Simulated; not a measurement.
# Pt2ZnIn, r2SCAN: a self-consistent calculation at fixed positions

Program: an electronic-structure code (development build), plane waves with its own PAW datasets. The cell is a known structure type with other elements put in, at an estimated volume, with no exact symmetry. It was generated, and needn't be a real material.

## Input

Lengths are in Å, energies in eV and positions fractional. Keys for the starting density, mixing and convergence are left out.

```yaml
crystal:
  lattice:
    - [3.03610069, -0.03915684, -0.01546514]
    - [-0.03915684, 2.99722512, 0.01322218]
    - [-0.03861057, 0.03300977, 7.41277574]
  atoms:
    - { symbol: Pt, position: [0.505023, 0.457146, 0.219122] }
    - { symbol: Pt, position: [0.479579, 0.496186, 0.773982] }
    - { symbol: Zn, position: [0.941572, 0.937517, 0.010489] }
    - { symbol: In, position: [0.009035, 0.030017, 0.512607] }
kpoints:
  mp_grid: { grid: [6, 6, 3], shift: [0.5, 0.5, 0.5] }
magnetization:
  spin_polarized: false
scf:
  occupations: { method: fermi_dirac }
  lower_state_search: "off"
hamiltonian:
  pseudopotentials: { kind: paw }
  xc: r2scan
basis:
  ecutwfc: 500
```

## Result

- Free energy: -34012.8815 eV per cell, -8503.2204 eV per atom (its zero depends on the PAW datasets)
- Energy extrapolated to zero smearing: -34012.8589 eV per cell
- Valence electrons: 61
- k-points at the start of the run: 54
- Spin: not polarised

Electrons near each atom are the smooth valence density's integral over a sphere (radii in Å: Pt 1.40, Zn 1.40, In 1.40). The spheres may overlap, only waves up to 11 Å⁻¹ are summed, and the values aren't ionic charges.

| Atom | Electrons |
|---|---|
| Pt 1 | 16.98 |
| Pt 2 | 16.96 |
| Zn 3 | 11.48 |
| In 4 | 11.49 |

Long-wave Fourier components of the smooth valence density, as its integral over the cell times exp(-iG·r), in electrons:

| h k l | d, Å | Re | Im |
|---|---|---|---|
| 0 0 1 | 7.412 | 5.20 | 0.30 |
| 0 0 2 | 3.706 | -6.19 | -3.70 |
| 1 0 0 | 3.035 | -6.41 | 1.58 |
| 0 1 0 | 2.996 | -6.19 | -1.34 |
| 1 0 -1 | 2.819 | -4.84 | 3.15 |
| 1 0 1 | 2.799 | -1.10 | 3.25 |
| 0 1 1 | 2.786 | -4.93 | 3.49 |
| 0 1 -1 | 2.770 | -0.70 | 4.24 |
| 0 0 3 | 2.471 | -7.31 | -0.59 |
| 1 0 -2 | 2.360 | 27.3 | 4.13 |
| 0 1 2 | 2.340 | 26.7 | 2.63 |
| 1 0 2 | 2.337 | 28.3 | 1.88 |
| 0 1 -2 | 2.320 | 27.6 | 5.02 |
| 1 -1 0 | 2.160 | 26.2 | -0.88 |

This state isn't known to be the ground state.
